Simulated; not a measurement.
# Lu2Si2S7, a composed functional: a self-consistent calculation at fixed positions

Program: an electronic-structure code (development build), plane waves with its own PAW datasets. The cell is a known structure type with other elements put in, at an estimated volume. It was generated, and needn't be a real material.

## Input

Lengths are in Å, energies in eV and positions fractional. Keys for the starting density, mixing and convergence are left out.

```yaml
crystal:
  lattice:
    - [4.066365, 5.312975, 0.0]
    - [4.066365, -5.312975, 0.0]
    - [1.177129, 0.0, -5.542717]
  atoms:
    - { symbol: Lu, position: [0.30718, 0.69282, 0.0] }
    - { symbol: Lu, position: [0.69282, 0.30718, 0.0] }
    - { symbol: Si, position: [0.2196, 0.2196, 0.5879] }
    - { symbol: Si, position: [0.7804, 0.7804, 0.4121] }
    - { symbol: S, position: [0.0, 0.0, 0.5] }
    - { symbol: S, position: [0.3832, 0.3832, 0.2844] }
    - { symbol: S, position: [0.6168, 0.6168, 0.7156] }
    - { symbol: S, position: [0.3877, 0.0857, 0.78] }
    - { symbol: S, position: [0.9143, 0.6123, 0.22] }
    - { symbol: S, position: [0.6123, 0.9143, 0.22] }
    - { symbol: S, position: [0.0857, 0.3877, 0.78] }
kpoints:
  mp_grid: { grid: [3, 3, 3], shift: [0.5, 0.5, 0.0] }
magnetization:
  spin_polarized: false
scf:
  occupations: { method: gaussian, width: 0.0854 }
  lower_state_search: "off"
hamiltonian:
  pseudopotentials: { kind: paw }
  xc: { exchange: rpbe, correlation: lyp }
basis:
  ecutwfc: 420
```

## Result

- Free energy: -37102.3927 eV per cell, -3372.9448 eV per atom (its zero depends on the PAW datasets)
- Energy extrapolated to zero smearing: -37102.3927 eV per cell
- Valence electrons: 100
- k-points at the start of the run: 10
- Spin: not polarised

Electrons near each atom are the smooth valence density's integral over a sphere (radii in Å: Lu 1.40, Si 1.40, S 1.32). The spheres may overlap, only waves up to 11 Å⁻¹ are summed, and the values aren't ionic charges.

| Atom | Electrons |
|---|---|
| Lu 1 | 22.84 |
| Lu 2 | 22.84 |
| Si 3 | 5.15 |
| Si 4 | 5.15 |
| S 5 | 5.90 |
| S 6 | 5.74 |
| S 7 | 5.74 |
| S 8 | 5.69 |
| S 9 | 5.69 |
| S 10 | 5.69 |
| S 11 | 5.69 |

Long-wave Fourier components of the smooth valence density, as its integral over the cell times exp(-iG·r), in electrons:

| h k l | d, Å | Re | Im |
|---|---|---|---|
| 0 1 0 | 6.368 | -16.1 | 0.00 |
| 1 0 0 | 6.368 | -16.1 | 0.00 |
| 0 0 1 | 5.543 | 35.7 | 0.00 |
| 1 -1 0 | 5.313 | -19.1 | 0.00 |
| 0 1 1 | 4.575 | -11.5 | 0.00 |
| 1 0 1 | 4.575 | -11.5 | 0.00 |
| 1 1 0 | 3.978 | 25.1 | 0.00 |
| 0 1 -1 | 3.874 | -21.9 | 0.00 |
| 1 0 -1 | 3.874 | -21.9 | 0.00 |
| 1 -1 1 | 3.836 | -38.0 | 0.00 |
| 1 -1 -1 | 3.836 | -38.0 | 0.00 |
| 1 1 1 | 3.606 | 43.4 | 0.00 |
| 1 -2 0 | 3.236 | 29.6 | 0.00 |
| 2 -1 0 | 3.236 | 29.6 | 0.00 |

This state isn't known to be the ground state.
